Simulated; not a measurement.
# H8Cl2N4Zn, LDA: a self-consistent calculation at fixed positions

Program: an electronic-structure code (development build), plane waves with its own PAW datasets. The cell is a slab in vacuum. It was generated, and needn't be a real material.

## Input

Lengths are in Å, energies in eV and positions fractional. Keys for the starting density, mixing and convergence are left out.

```yaml
crystal:
  lattice:
    - [6.147977, 0.0, 0.0]
    - [0.725119, 5.891489, 0.0]
    - [0.0, 0.0, 19.64608701]
  atoms:
    - { symbol: H, position: [0.369983, 0.044742, 0.45964491] }
    - { symbol: H, position: [0.055874, 0.723224, 0.47599963] }
    - { symbol: H, position: [0.71937, 0.049188, 0.47455875] }
    - { symbol: H, position: [0.045659, 0.360386, 0.45438894] }
    - { symbol: Cl, position: [0.412368, 0.392791, 0.5672043] }
    - { symbol: Cl, position: [0.826494, 0.814134, 0.56734387] }
    - { symbol: "N", position: [0.305246, 0.908544, 0.48960741] }
    - { symbol: "N", position: [0.17277, 0.790724, 0.44345989] }
    - { symbol: "N", position: [0.785287, 0.175246, 0.44150595] }
    - { symbol: "N", position: [0.927373, 0.289868, 0.48853845] }
    - { symbol: H, position: [0.449031, 0.790648, 0.50192737] }
    - { symbol: H, position: [0.288017, 0.63143, 0.43265613] }
    - { symbol: H, position: [0.632716, 0.286011, 0.43421833] }
    - { symbol: H, position: [0.79819, 0.446215, 0.50297254] }
    - { symbol: Zn, position: [0.108185, 0.107838, 0.56618451] }
kpoints:
  mp_grid: { grid: [3, 3, 1], shift: [0.0, 0.0, 0.0] }
magnetization:
  spin_polarized: false
scf:
  occupations: { method: cold, width: 0.2354 }
  lower_state_search: "off"
hamiltonian:
  pseudopotentials: { kind: paw }
  xc: lda
efield:
  axis: 3
  dipole_correction: true
basis:
  ecutwfc: 420
```

## Result

- Free energy: -6956.1565 eV per cell, -463.7438 eV per atom (its zero depends on the PAW datasets)
- Energy extrapolated to zero smearing: -6956.1565 eV per cell
- Valence electrons: 54
- k-points at the start of the run: 5
- Spin: not polarised

Electrons near each atom are the smooth valence density's integral over a sphere (radii in Å: H 0.66, Cl 1.28, N 1.02, Zn 1.40). The spheres may overlap, only waves up to 11 Å⁻¹ are summed, and the values aren't ionic charges.

| Atom | Electrons |
|---|---|
| H 1 | 0.80 |
| H 2 | 0.86 |
| H 3 | 0.81 |
| H 4 | 0.80 |
| Cl 5 | 6.08 |
| Cl 6 | 6.11 |
| N 7 | 5.30 |
| N 8 | 5.27 |
| N 9 | 5.23 |
| N 10 | 5.18 |
| H 11 | 0.83 |
| H 12 | 0.79 |
| H 13 | 0.85 |
| H 14 | 0.70 |
| Zn 15 | 10.97 |

Long-wave Fourier components of the smooth valence density, as its integral over the cell times exp(-iG·r), in electrons:

| h k l | d, Å | Re | Im |
|---|---|---|---|
| 0 0 1 | 19.646 | -50.1 | 4.72 |
| 0 0 2 | 9.823 | 39.6 | -7.87 |
| 0 0 3 | 6.549 | -25.2 | 8.53 |
| 1 0 0 | 6.102 | 11.3 | -6.25 |
| 0 1 0 | 5.891 | 11.5 | -6.32 |
| 1 0 1 | 5.827 | -8.88 | 6.88 |
| 1 0 -1 | 5.827 | -12.2 | 4.89 |
| 0 1 1 | 5.643 | -9.17 | 6.87 |
| 0 1 -1 | 5.643 | -12.4 | 4.87 |
| 1 0 2 | 5.183 | 5.46 | -6.64 |
| 1 0 -2 | 5.183 | 11.4 | -3.02 |
| 0 1 2 | 5.052 | 5.74 | -6.41 |
| 0 1 -2 | 5.052 | 11.6 | -2.80 |
| 0 0 4 | 4.912 | 10.4 | -6.65 |

This state isn't known to be the ground state.
